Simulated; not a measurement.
# Ce2Pt2Si4, a composed functional: a self-consistent calculation at fixed positions

Program: an electronic-structure code (development build), plane waves with its own PAW datasets. The cell is strained, with displaced atoms. It was generated, and needn't be a real material.

## Input

Lengths are in Å, energies in eV and positions fractional. Keys for the starting density, mixing and convergence are left out.

```yaml
crystal:
  lattice:
    - [4.296447, -8.0e-05, -0.000366]
    - [2.148379, -8.369796, -0.000809]
    - [0.000361, -0.000317, -4.242139]
  atoms:
    - { symbol: Ce, position: [0.090487, 0.777904, 0.765527] }
    - { symbol: Ce, position: [0.879622, 0.215219, 0.220225] }
    - { symbol: Pt, position: [0.30756, 0.350162, 0.727355] }
    - { symbol: Pt, position: [0.682533, 0.640679, 0.264952] }
    - { symbol: Si, position: [0.755972, 0.50941, 0.763818] }
    - { symbol: Si, position: [0.244094, 0.502149, 0.248559] }
    - { symbol: Si, position: [0.466298, 0.089726, 0.761323] }
    - { symbol: Si, position: [0.545544, 0.914853, 0.242081] }
kpoints:
  mp_grid: { grid: [4, 2, 4], shift: [0.0, 0.0, 0.0] }
magnetization:
  spin_polarized: false
scf:
  occupations: { method: fermi_dirac }
  lower_state_search: standard
hamiltonian:
  pseudopotentials: { kind: paw }
  xc: { exchange: r2scan, correlation: pbesol }
basis:
  ecutwfc: 500
```

## Result

- Free energy: -40873.0186 eV per cell, -5109.1273 eV per atom (its zero depends on the PAW datasets)
- Energy extrapolated to zero smearing: -40872.8609 eV per cell
- Valence electrons: 76
- k-points at the start of the run: 20
- Spin: not polarised

Electrons near each atom are the smooth valence density's integral over a sphere (radii in Å: Ce 1.40, Pt 1.40, Si 1.40). The spheres may overlap, only waves up to 11 Å⁻¹ are summed, and the values aren't ionic charges.

| Atom | Electrons |
|---|---|
| Ce 1 | 9.30 |
| Ce 2 | 9.28 |
| Pt 3 | 17.48 |
| Pt 4 | 17.53 |
| Si 5 | 3.79 |
| Si 6 | 3.76 |
| Si 7 | 3.71 |
| Si 8 | 3.54 |

Long-wave Fourier components of the smooth valence density, as its integral over the cell times exp(-iG·r), in electrons:

| h k l | d, Å | Re | Im |
|---|---|---|---|
| 0 1 0 | 8.370 | -17.4 | -0.35 |
| 0 0 1 | 4.242 | -0.76 | 0.01 |
| 0 2 0 | 4.185 | -13.9 | -1.32 |
| 1 1 0 | 4.162 | -7.35 | 0.66 |
| 1 0 0 | 4.162 | -3.41 | 0.88 |
| 0 1 1 | 3.784 | 12.4 | 0.35 |
| 0 1 -1 | 3.784 | -7.86 | -0.36 |
| 1 2 0 | 3.404 | 16.9 | 1.52 |
| 1 -1 0 | 3.404 | 16.4 | -0.27 |
| 0 2 1 | 2.979 | -22.4 | -2.18 |
| 0 2 -1 | 2.979 | 21.7 | 0.76 |
| 1 1 1 | 2.971 | -20.6 | -2.34 |
| 1 0 1 | 2.971 | 25.3 | 2.13 |
| 1 0 -1 | 2.970 | -21.7 | -0.25 |

This state isn't known to be the ground state.
